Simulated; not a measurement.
# Ho4Ni4Ga4, a composed functional: a self-consistent calculation at fixed positions

Program: an electronic-structure code (development build), plane waves with its own PAW datasets. The cell matches entry 1523099 of the Crystallography Open Database, at 0.998 times its volume per atom.

## Input

Lengths are in Å, energies in eV and positions fractional. Keys for the starting density, mixing and convergence are left out.

```yaml
crystal:
  lattice:
    - [6.806209, 0.0, 0.0]
    - [0.0, 4.271993, 0.0]
    - [0.0, 0.0, 7.312852]
  atoms:
    - { symbol: Ho, position: [0.023, 0.25, 0.195] }
    - { symbol: Ho, position: [0.477, 0.75, 0.695] }
    - { symbol: Ho, position: [0.523, 0.25, 0.305] }
    - { symbol: Ho, position: [0.977, 0.75, 0.805] }
    - { symbol: Ni, position: [0.798, 0.25, 0.589] }
    - { symbol: Ni, position: [0.702, 0.75, 0.089] }
    - { symbol: Ni, position: [0.298, 0.25, 0.911] }
    - { symbol: Ni, position: [0.202, 0.75, 0.411] }
    - { symbol: Ga, position: [0.19, 0.25, 0.573] }
    - { symbol: Ga, position: [0.31, 0.75, 0.073] }
    - { symbol: Ga, position: [0.69, 0.25, 0.927] }
    - { symbol: Ga, position: [0.81, 0.75, 0.427] }
kpoints:
  mp_grid: { grid: [3, 4, 3], shift: [0.5, 0.5, 0.5] }
magnetization:
  spin_polarized: false
scf:
  occupations: { method: fermi_dirac }
  lower_state_search: standard
hamiltonian:
  pseudopotentials: { kind: paw }
  xc: { exchange: r2scan, correlation: pbe }
basis:
  ecutwfc: 500
```

## Result

- Free energy: -83848.1692 eV per cell, -6987.3474 eV per atom (its zero depends on the PAW datasets)
- Energy extrapolated to zero smearing: -83847.4008 eV per cell
- Valence electrons: 208
- k-points at the start of the run: 18 (the crystal's symmetry wasn't imposed)
- Spin: not polarised

Electrons near each atom are the smooth valence density's integral over a sphere (radii in Å: Ho 1.40, Ni 1.38, Ga 1.40). The spheres may overlap, only waves up to 11 Å⁻¹ are summed, and the values aren't ionic charges.

| Atom | Electrons |
|---|---|
| Ho 1 | 18.93 |
| Ho 2 | 18.93 |
| Ho 3 | 18.93 |
| Ho 4 | 18.93 |
| Ni 5 | 17.77 |
| Ni 6 | 17.77 |
| Ni 7 | 17.77 |
| Ni 8 | 17.77 |
| Ga 9 | 12.32 |
| Ga 10 | 12.32 |
| Ga 11 | 12.32 |
| Ga 12 | 12.32 |

Long-wave Fourier components of the smooth valence density, as its integral over the cell times exp(-iG·r), in electrons:

| h k l | d, Å | Re | Im |
|---|---|---|---|
| 1 0 1 | 4.982 | -7.77 | 0.00 |
| 1 0 -1 | 4.982 | -7.77 | 0.00 |
| 0 1 1 | 3.689 | -8.15 | 0.00 |
| 0 1 -1 | 3.689 | 8.15 | 0.00 |
| 0 0 2 | 3.656 | 3.41 | 0.00 |
| 2 0 0 | 3.403 | -20.2 | 0.00 |
| 1 1 1 | 3.243 | -16.9 | 0.00 |
| 1 1 -1 | 3.243 | -16.9 | 0.00 |
| 1 -1 1 | 3.243 | 16.9 | 0.00 |
| 1 -1 -1 | 3.243 | 16.9 | 0.00 |
| 1 0 2 | 3.221 | 15.4 | 0.00 |
| 1 0 -2 | 3.221 | -15.4 | 0.00 |
| 2 0 1 | 3.085 | -20.2 | 0.00 |
| 2 0 -1 | 3.085 | 20.2 | 0.00 |

This state isn't known to be the ground state.
